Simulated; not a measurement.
# Al9Y9Ge6Ni3, r2SCAN: a self-consistent calculation at fixed positions

Program: an electronic-structure code (development build), plane waves with its own PAW datasets. The cell is a slab in vacuum. It was generated, and needn't be a real material.

## Input

Lengths are in Å, energies in eV and positions fractional. Keys for the starting density, mixing and convergence are left out.

```yaml
crystal:
  lattice:
    - [7.221095, 0.0, 0.0]
    - [3.608321, 6.193384, 0.0]
    - [0.0, 0.0, 24.452035]
  atoms:
    - { symbol: Al, position: [0.216852, 0.779539, 0.041032] }
    - { symbol: Al, position: [0.209372, 0.783013, 0.211394] }
    - { symbol: Al, position: [0.218987, 0.77891, 0.395463] }
    - { symbol: Al, position: [0.758718, 0.994732, 0.043157] }
    - { symbol: Al, position: [0.760791, 0.014998, 0.217629] }
    - { symbol: Al, position: [0.7567, 0.99524, 0.391951] }
    - { symbol: Al, position: [0.995902, 0.214471, 0.042411] }
    - { symbol: Al, position: [0.001737, 0.224206, 0.219059] }
    - { symbol: Al, position: [0.99071, 0.224327, 0.395894] }
    - { symbol: "Y", position: [0.603718, 0.41151, 0.132122] }
    - { symbol: "Y", position: [0.594892, 0.408566, 0.304371] }
    - { symbol: "Y", position: [0.580077, 0.398674, 0.482916] }
    - { symbol: "Y", position: [0.396339, 0.000516, 0.130499] }
    - { symbol: "Y", position: [0.392923, 0.012496, 0.307788] }
    - { symbol: "Y", position: [0.39108, 0.001899, 0.48527] }
    - { symbol: "Y", position: [0.99929, 0.59989, 0.129543] }
    - { symbol: "Y", position: [0.996617, 0.597226, 0.309543] }
    - { symbol: "Y", position: [0.983446, 0.60226, 0.479945] }
    - { symbol: Ge, position: [0.334441, 0.333535, 0.043942] }
    - { symbol: Ge, position: [0.333953, 0.325341, 0.219255] }
    - { symbol: Ge, position: [0.334279, 0.328416, 0.393416] }
    - { symbol: Ge, position: [0.662995, 0.671114, 0.043636] }
    - { symbol: Ge, position: [0.656946, 0.660043, 0.220408] }
    - { symbol: Ge, position: [0.665514, 0.669112, 0.394844] }
    - { symbol: Ni, position: [0.010504, 0.99904, 0.131338] }
    - { symbol: Ni, position: [0.984518, 0.002871, 0.305099] }
    - { symbol: Ni, position: [0.991329, 0.988113, 0.48214] }
kpoints:
  mp_grid: { grid: [3, 3, 1], shift: [0.0, 0.0, 0.0] }
magnetization:
  spin_polarized: false
scf:
  occupations: { method: fermi_dirac }
  lower_state_search: "off"
hamiltonian:
  pseudopotentials: { kind: paw }
  xc: r2scan
basis:
  ecutwfc: 500
```

## Result

- Free energy: -82964.5063 eV per cell, -3072.7595 eV per atom (its zero depends on the PAW datasets)
- Energy extrapolated to zero smearing: -82964.2314 eV per cell
- Valence electrons: 264
- k-points at the start of the run: 5
- Spin: not polarised

Electrons near each atom are the smooth valence density's integral over a sphere (radii in Å: Al 1.40, Y 1.40, Ge 1.40, Ni 1.38). The spheres may overlap, only waves up to 11 Å⁻¹ are summed, and the values aren't ionic charges.

| Atom | Electrons |
|---|---|
| Al 1 | 1.81 |
| Al 2 | 2.01 |
| Al 3 | 1.94 |
| Al 4 | 1.80 |
| Al 5 | 1.98 |
| Al 6 | 1.98 |
| Al 7 | 1.82 |
| Al 8 | 2.00 |
| Al 9 | 1.93 |
| Y 10 | 8.82 |
| Y 11 | 8.84 |
| Y 12 | 8.72 |
| Y 13 | 8.85 |
| Y 14 | 8.83 |
| Y 15 | 8.74 |
| Y 16 | 8.81 |
| Y 17 | 8.82 |
| Y 18 | 8.76 |
| Ge 19 | 12.82 |
| Ge 20 | 13.07 |
| Ge 21 | 13.06 |
| Ge 22 | 12.85 |
| Ge 23 | 13.05 |
| Ge 24 | 13.06 |
| Ni 25 | 17.70 |
| Ni 26 | 17.59 |
| Ni 27 | 17.41 |

Long-wave Fourier components of the smooth valence density, as its integral over the cell times exp(-iG·r), in electrons:

| h k l | d, Å | Re | Im |
|---|---|---|---|
| 0 0 1 | 24.452 | -19.7 | -158 |
| 0 0 2 | 12.226 | 12.9 | -3.49 |
| 0 0 3 | 8.151 | -21.2 | -48.6 |
| 1 0 0 | 6.239 | 2.64 | 0.52 |
| 1 1 0 | 6.237 | 3.44 | 0.82 |
| 0 1 0 | 6.193 | 4.81 | 0.50 |
| 0 0 4 | 6.113 | 11.6 | -8.67 |
| 1 0 1 | 6.046 | -10.7 | -2.80 |
| 1 0 -1 | 6.046 | -11.5 | -1.16 |
| 1 1 1 | 6.044 | -10.6 | -5.54 |
| 1 1 -1 | 6.044 | -9.13 | -2.32 |
| 0 1 1 | 6.004 | -12.3 | -1.97 |
| 0 1 -1 | 6.004 | -10.3 | 0.92 |
| 1 0 2 | 5.558 | -2.37 | -2.15 |

This state isn't known to be the ground state.
